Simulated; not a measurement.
# Ru4O8Mg2, PBE: a self-consistent calculation at fixed positions

Program: an electronic-structure code (development build), plane waves with its own PAW datasets. The cell is a known structure type with other elements put in, then strained and with its atoms displaced. It was generated, and needn't be a real material.

## Input

Lengths are in Å, energies in eV and positions fractional. Keys for the starting density, mixing and convergence are left out.

```yaml
crystal:
  lattice:
    - [0.023307, 4.20707, 4.192399]
    - [3.973376, 0.058364, 4.157342]
    - [4.057569, 4.256206, -0.025829]
  atoms:
    - { symbol: Ru, position: [0.635709, 0.620189, 0.614592] }
    - { symbol: Ru, position: [0.134654, 0.630182, 0.638111] }
    - { symbol: Ru, position: [0.619058, 0.617392, 0.131699] }
    - { symbol: Ru, position: [0.618251, 0.116497, 0.647477] }
    - { symbol: O, position: [0.390553, 0.374307, 0.37549] }
    - { symbol: O, position: [0.394122, 0.893941, 0.854156] }
    - { symbol: O, position: [0.373405, 0.373641, 0.875198] }
    - { symbol: O, position: [0.849861, 0.409799, 0.877567] }
    - { symbol: O, position: [0.860989, 0.369059, 0.367177] }
    - { symbol: O, position: [0.849618, 0.881203, 0.871961] }
    - { symbol: O, position: [0.367878, 0.842313, 0.397498] }
    - { symbol: O, position: [0.894512, 0.862193, 0.385322] }
    - { symbol: Mg, position: [0.003188, 0.002545, 0.995743] }
    - { symbol: Mg, position: [0.238538, 0.254108, 0.243977] }
kpoints:
  mp_grid: { grid: [4, 4, 4], shift: [0.5, 0.0, 0.0] }
magnetization:
  spin_polarized: false
scf:
  occupations: { method: fermi_dirac }
  lower_state_search: "off"
hamiltonian:
  pseudopotentials: { kind: paw }
  xc: pbe
basis:
  ecutwfc: 420
```

## Result

- Free energy: -31896.6512 eV per cell, -2278.3322 eV per atom (its zero depends on the PAW datasets)
- Energy extrapolated to zero smearing: -31896.4104 eV per cell
- Valence electrons: 132
- k-points at the start of the run: 32
- Spin: not polarised

Electrons near each atom are the smooth valence density's integral over a sphere (radii in Å: Ru 1.40, O 0.95, Mg 1.40). The spheres may overlap, only waves up to 11 Å⁻¹ are summed, and the values aren't ionic charges.

| Atom | Electrons |
|---|---|
| Ru 1 | 15.63 |
| Ru 2 | 15.95 |
| Ru 3 | 16.04 |
| Ru 4 | 16.08 |
| O 5 | 5.78 |
| O 6 | 5.85 |
| O 7 | 5.85 |
| O 8 | 5.86 |
| O 9 | 5.84 |
| O 10 | 5.86 |
| O 11 | 5.89 |
| O 12 | 5.76 |
| Mg 13 | 10.30 |
| Mg 14 | 10.63 |

Long-wave Fourier components of the smooth valence density, as its integral over the cell times exp(-iG·r), in electrons:

| h k l | d, Å | Re | Im |
|---|---|---|---|
| 0 0 1 | 4.830 | -9.39 | 12.0 |
| 1 1 1 | 4.788 | -15.2 | -11.0 |
| 1 0 0 | 4.752 | -11.5 | 10.5 |
| 0 1 0 | 4.697 | -10.9 | 10.6 |
| 1 0 1 | 4.201 | -0.17 | -0.95 |
| 1 1 0 | 4.187 | 0.92 | -0.45 |
| 0 1 1 | 4.003 | -0.41 | 0.17 |
| 2 1 1 | 2.970 | 14.6 | 3.76 |
| 0 1 -1 | 2.962 | 14.6 | -5.98 |
| 1 1 2 | 2.937 | 13.6 | -3.13 |
| 1 0 -1 | 2.915 | 13.7 | 2.35 |
| 1 2 1 | 2.872 | 14.0 | -1.65 |
| 1 -1 0 | 2.861 | 14.1 | -1.54 |
| 1 0 2 | 2.542 | 15.9 | 17.0 |

This state isn't known to be the ground state.
